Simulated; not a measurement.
# SiBaF6, r2SCAN: a self-consistent calculation at fixed positions

Program: an electronic-structure code (development build), plane waves with its own PAW datasets. The cell is a slab in vacuum. It was generated, and needn't be a real material.

## Input

Lengths are in Å, energies in eV and positions fractional. Keys for the starting density, mixing and convergence are left out.

```yaml
crystal:
  lattice:
    - [4.750017, 0.0, 0.0]
    - [-1.332568, 6.251476, 0.0]
    - [0.0, 0.0, 19.52272788]
  atoms:
    - { symbol: Si, position: [0.000707, 0.257872, 0.49995143] }
    - { symbol: Ba, position: [0.492706, 0.756261, 0.50122791] }
    - { symbol: F, position: [0.754571, 0.183195, 0.5584691] }
    - { symbol: F, position: [0.085873, 0.999594, 0.50055273] }
    - { symbol: F, position: [0.742823, 0.160145, 0.43650365] }
    - { symbol: F, position: [0.255444, 0.341409, 0.43538998] }
    - { symbol: F, position: [0.271145, 0.332714, 0.56461003] }
    - { symbol: F, position: [0.906134, 0.499691, 0.49982693] }
kpoints:
  mp_grid: { grid: [4, 3, 1], shift: [0.0, 0.0, 0.0] }
magnetization:
  spin_polarized: false
scf:
  occupations: { method: fermi_dirac }
  lower_state_search: "off"
hamiltonian:
  pseudopotentials: { kind: paw }
  xc: r2scan
efield:
  axis: 3
  dipole_correction: true
basis:
  ecutwfc: 500
```

## Result

- Free energy: -11473.2981 eV per cell, -1434.1623 eV per atom (its zero depends on the PAW datasets)
- Energy extrapolated to zero smearing: -11473.2981 eV per cell
- Valence electrons: 56
- k-points at the start of the run: 7
- Spin: not polarised

Electrons near each atom are the smooth valence density's integral over a sphere (radii in Å: Si 1.40, Ba 1.40, F 0.96). The spheres may overlap, only waves up to 11 Å⁻¹ are summed, and the values aren't ionic charges.

| Atom | Electrons |
|---|---|
| Si 1 | 7.03 |
| Ba 2 | 7.24 |
| F 3 | 6.85 |
| F 4 | 6.79 |
| F 5 | 6.78 |
| F 6 | 6.78 |
| F 7 | 6.76 |
| F 8 | 6.82 |

Long-wave Fourier components of the smooth valence density, as the integral over the cell of the density times exp(-iG·r), in electrons:

| h k l | d, Å | Re | Im |
|---|---|---|---|
| 0 0 1 | 19.523 | -53.1 | -0.13 |
| 0 0 2 | 9.761 | 45.2 | 0.17 |
| 0 0 3 | 6.508 | -33.7 | -0.05 |
| 0 1 0 | 6.252 | -0.50 | -19.1 |
| 0 1 1 | 5.954 | 0.42 | 16.9 |
| 0 1 -1 | 5.954 | 0.37 | 17.5 |
| 0 1 2 | 5.264 | -0.19 | -11.4 |
| 0 1 -2 | 5.264 | -0.02 | -12.3 |
| 0 0 4 | 4.881 | 21.0 | -0.23 |
| 1 0 0 | 4.646 | 5.74 | 0.04 |
| 1 0 1 | 4.519 | -5.63 | -0.25 |
| 1 0 -1 | 4.519 | -6.03 | -0.05 |
| 0 1 3 | 4.508 | -0.07 | 3.82 |
| 0 1 -3 | 4.508 | -0.50 | 4.85 |

This state isn't known to be the ground state.
